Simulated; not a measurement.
# Cd2Ti2O6, PBE +U: a self-consistent calculation at fixed positions

Program: an electronic-structure code (development build), plane waves with its own PAW datasets. The cell is strained, with displaced atoms. It was generated, and needn't be a real material.

## Input

Lengths are in Å, energies in eV and positions fractional. Keys for the starting density, mixing and convergence are left out.

```yaml
crystal:
  lattice:
    - [2.406101, -1.823989, -4.464251]
    - [-0.055585, 3.013951, -4.470533]
    - [3.546815, 1.772623, 4.503927]
  atoms:
    - { symbol: Cd, position: [0.360561, 0.357199, 0.042553] }
    - { symbol: Cd, position: [0.662253, 0.656279, 0.987051] }
    - { symbol: Ti, position: [0.167605, 0.152781, 0.462081] }
    - { symbol: Ti, position: [0.830131, 0.827221, 0.525736] }
    - { symbol: O, position: [0.56323, 0.967736, 0.777945] }
    - { symbol: O, position: [0.267293, 0.530777, 0.774624] }
    - { symbol: O, position: [0.987473, 0.247834, 0.766094] }
    - { symbol: O, position: [0.483713, 0.010598, 0.239215] }
    - { symbol: O, position: [0.772404, 0.486362, 0.257431] }
    - { symbol: O, position: [0.003724, 0.740621, 0.198651] }
kpoints:
  mp_grid: { grid: [4, 4, 4], shift: [0.0, 0.0, 0.0] }
magnetization:
  spin_polarized: true
scf:
  occupations: { method: fermi_dirac }
hamiltonian:
  pseudopotentials: { kind: paw }
  xc: pbe
  hubbard:
    projectors: all-electron-ortho-atomic
    sites:
      - { species: Ti, l: d, u_eff: 2.61 }
      - { species: O, l: p, u_eff: 0.0 }
    v: [{ species: [Ti, O], l: [d, p], v: 0.99, r_cut: 2.222 }]
basis:
  ecutwfc: 420
```

## Result

- Free energy: -24908.2917 eV per cell, -2490.8292 eV per atom (its zero depends on the PAW datasets)
- Energy extrapolated to zero smearing: -24908.2894 eV per cell
- Valence electrons: 100
- k-points at the start of the run: 36
- Spin: collinear, with every site's spin moment under 0.01 μB

Electrons near each atom are the smooth valence density's integral over a sphere (radii in Å: Cd 1.40, Ti 1.40, O 0.95). The spheres may overlap, only waves up to 11 Å⁻¹ are summed, and the values aren't ionic charges.

| Atom | Electrons |
|---|---|
| Cd 1 | 19.23 |
| Cd 2 | 19.82 |
| Ti 3 | 10.59 |
| Ti 4 | 11.07 |
| O 5 | 5.61 |
| O 6 | 5.67 |
| O 7 | 5.60 |
| O 8 | 5.71 |
| O 9 | 5.77 |
| O 10 | 5.74 |

Long-wave Fourier components of the smooth valence density, as its integral over the cell times exp(-iG·r), in electrons:

| h k l | d, Å | Re | Im |
|---|---|---|---|
| 0 0 1 | 5.077 | 18.9 | -3.62 |
| 1 0 0 | 4.476 | -9.61 | 3.22 |
| 1 1 -1 | 4.476 | -3.53 | 0.38 |
| 0 1 0 | 4.464 | -10.1 | 2.72 |
| 0 1 -1 | 4.020 | -26.4 | 0.30 |
| 1 0 -1 | 4.000 | -25.0 | -0.26 |
| 1 1 0 | 3.941 | -26.6 | 1.22 |
| 1 1 -2 | 2.975 | -22.7 | -0.27 |
| 1 0 1 | 2.950 | -21.0 | 1.49 |
| 0 1 1 | 2.935 | -21.5 | 3.17 |
| 1 -1 0 | 2.714 | 28.7 | 0.25 |
| 1 2 -1 | 2.695 | 26.4 | 0.68 |
| 2 1 -1 | 2.694 | 27.0 | -1.09 |
| 0 1 -2 | 2.572 | -7.14 | -0.63 |

This state isn't known to be the ground state.
